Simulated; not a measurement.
# Si4Pu2, r2SCAN: a self-consistent calculation at fixed positions

Program: an electronic-structure code (development build), plane waves with its own PAW datasets. The cell matches entry 1537743 of the Crystallography Open Database, at 1.013 times its volume per atom.

## Input

Lengths are in Å, energies in eV and positions fractional. Keys for the starting density, mixing and convergence are left out.

```yaml
crystal:
  lattice:
    - [-1.99217066, 1.99217066, 6.88998775]
    - [1.99217066, -1.99217066, 6.88998775]
    - [1.99217066, 1.99217066, -6.88998775]
  atoms:
    - { symbol: Si, position: [0.417, 0.417, 0.0] }
    - { symbol: Si, position: [0.167, 0.667, 0.5] }
    - { symbol: Si, position: [0.333, 0.833, 0.5] }
    - { symbol: Si, position: [0.583, 0.583, 0.0] }
    - { symbol: Pu, position: [0.0, 0.0, 0.0] }
    - { symbol: Pu, position: [0.75, 0.25, 0.5] }
kpoints:
  mp_grid: { grid: [5, 5, 6], shift: [0.0, 0.0, 0.5] }
magnetization:
  spin_polarized: true
scf:
  occupations: { method: fermi_dirac }
hamiltonian:
  pseudopotentials: { kind: paw }
  xc: r2scan
basis:
  ecutwfc: 500
```

## Result

- Free energy: -32716.6639 eV per cell, -5452.7773 eV per atom (its zero depends on the PAW datasets)
- Energy extrapolated to zero smearing: -32716.5671 eV per cell
- Valence electrons: 48
- k-points at the start of the run: 75 (the crystal's symmetry wasn't imposed)
- Spin: collinear
- Total spin moment of the cell: about 0.0 μB

Electrons near each atom are the smooth valence density's integral over a sphere (radii in Å: Si 1.40, Pu 1.40). The spheres may overlap, only waves up to 11 Å⁻¹ are summed, and the values aren't ionic charges. The spin moments are the program's own, from other spheres that don't overlap.

| Atom | Electrons | Spin moment, μB |
|---|---|---|
| Si 1 | 3.81 | -0.01 |
| Si 2 | 3.81 | 0.01 |
| Si 3 | 3.81 | 0.01 |
| Si 4 | 3.81 | -0.01 |
| Pu 5 | 13.36 | 4.94 |
| Pu 6 | 13.36 | -4.94 |

Long-wave Fourier components of the smooth valence density, as the integral over the cell of the density times exp(-iG·r), in electrons:

| h k l | d, Å | Re | Im |
|---|---|---|---|
| 0 1 0 | 3.828 | 6.55 | -6.55 |
| 1 0 -1 | 3.828 | 6.55 | -6.55 |
| 0 1 -1 | 3.828 | 6.55 | 6.55 |
| 1 0 0 | 3.828 | 6.55 | 6.55 |
| 2 2 -2 | 3.445 | 14.5 | 0.00 |
| 1 2 -1 | 3.010 | 7.42 | 7.42 |
| 1 2 -2 | 3.010 | 7.42 | -7.42 |
| 2 1 -2 | 3.010 | 7.42 | 7.42 |
| 2 1 -1 | 3.010 | 7.42 | -7.42 |
| 0 2 -1 | 2.608 | 13.4 | 0.00 |
| 1 1 0 | 2.608 | 13.3 | 0.00 |
| 2 0 -1 | 2.608 | 13.4 | 0.00 |
| 1 1 -2 | 2.608 | 13.3 | 0.00 |
| 2 3 -3 | 2.267 | 5.13 | 5.13 |

A later search on this cell and these settings reached a state 1.2 meV per atom lower, so the state above isn't the ground state. An open f shell has many self-consistent states, and a run often ends in a higher one.
